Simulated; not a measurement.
# In3Ho, PBE: a self-consistent calculation at fixed positions

Program: an electronic-structure code (development build), plane waves with its own PAW datasets. The cell matches entry 1523780 of the Crystallography Open Database, at 1.047 times its volume per atom.

## Input

Lengths are in Å, energies in eV and positions fractional. Keys for the starting density, mixing and convergence are left out.

```yaml
crystal:
  lattice:
    - [4.64361, 0.0, 0.0]
    - [0.0, 4.64361, 0.0]
    - [0.0, 0.0, 4.64361]
  atoms:
    - { symbol: In, position: [0.0, 0.5, 0.5] }
    - { symbol: In, position: [0.5, 0.0, 0.5] }
    - { symbol: In, position: [0.5, 0.5, 0.0] }
    - { symbol: Ho, position: [0.0, 0.0, 0.0] }
kpoints:
  mp_grid: { grid: [4, 4, 4], shift: [0.0, 0.0, 0.0] }
magnetization:
  spin_polarized: false
scf:
  occupations: { method: fermi_dirac }
  lower_state_search: "off"
hamiltonian:
  pseudopotentials: { kind: paw }
  xc: pbe
basis:
  ecutwfc: 420
```

## Result

- Free energy: -28112.2852 eV per cell, -7028.0713 eV per atom (its zero depends on the PAW datasets)
- Energy extrapolated to zero smearing: -28111.9321 eV per cell
- Valence electrons: 60
- k-points at the start of the run: 10
- Spin: not polarised

Electrons near each atom are the smooth valence density's integral over a sphere (radii in Å: In 1.40, Ho 1.40). The spheres may overlap, only waves up to 11 Å⁻¹ are summed, and the values aren't ionic charges.

| Atom | Electrons |
|---|---|
| In 1 | 11.45 |
| In 2 | 11.45 |
| In 3 | 11.45 |
| Ho 4 | 18.96 |

Long-wave Fourier components of the smooth valence density, as its integral over the cell times exp(-iG·r), in electrons:

| h k l | d, Å | Re | Im |
|---|---|---|---|
| 0 0 1 | 4.644 | 6.94 | 0.00 |
| 0 1 0 | 4.644 | 6.94 | 0.00 |
| 1 0 0 | 4.644 | 6.94 | 0.00 |
| 0 1 1 | 3.284 | 6.17 | 0.00 |
| 0 1 -1 | 3.284 | 6.17 | 0.00 |
| 1 0 1 | 3.284 | 6.17 | 0.00 |
| 1 0 -1 | 3.284 | 6.17 | 0.00 |
| 1 1 0 | 3.284 | 6.17 | 0.00 |
| 1 -1 0 | 3.284 | 6.17 | 0.00 |
| 1 1 1 | 2.681 | 32.8 | 0.00 |
| 1 1 -1 | 2.681 | 32.8 | 0.00 |
| 1 -1 1 | 2.681 | 32.8 | 0.00 |
| 1 -1 -1 | 2.681 | 32.8 | 0.00 |
| 0 0 2 | 2.322 | 28.3 | 0.00 |

This state isn't known to be the ground state.
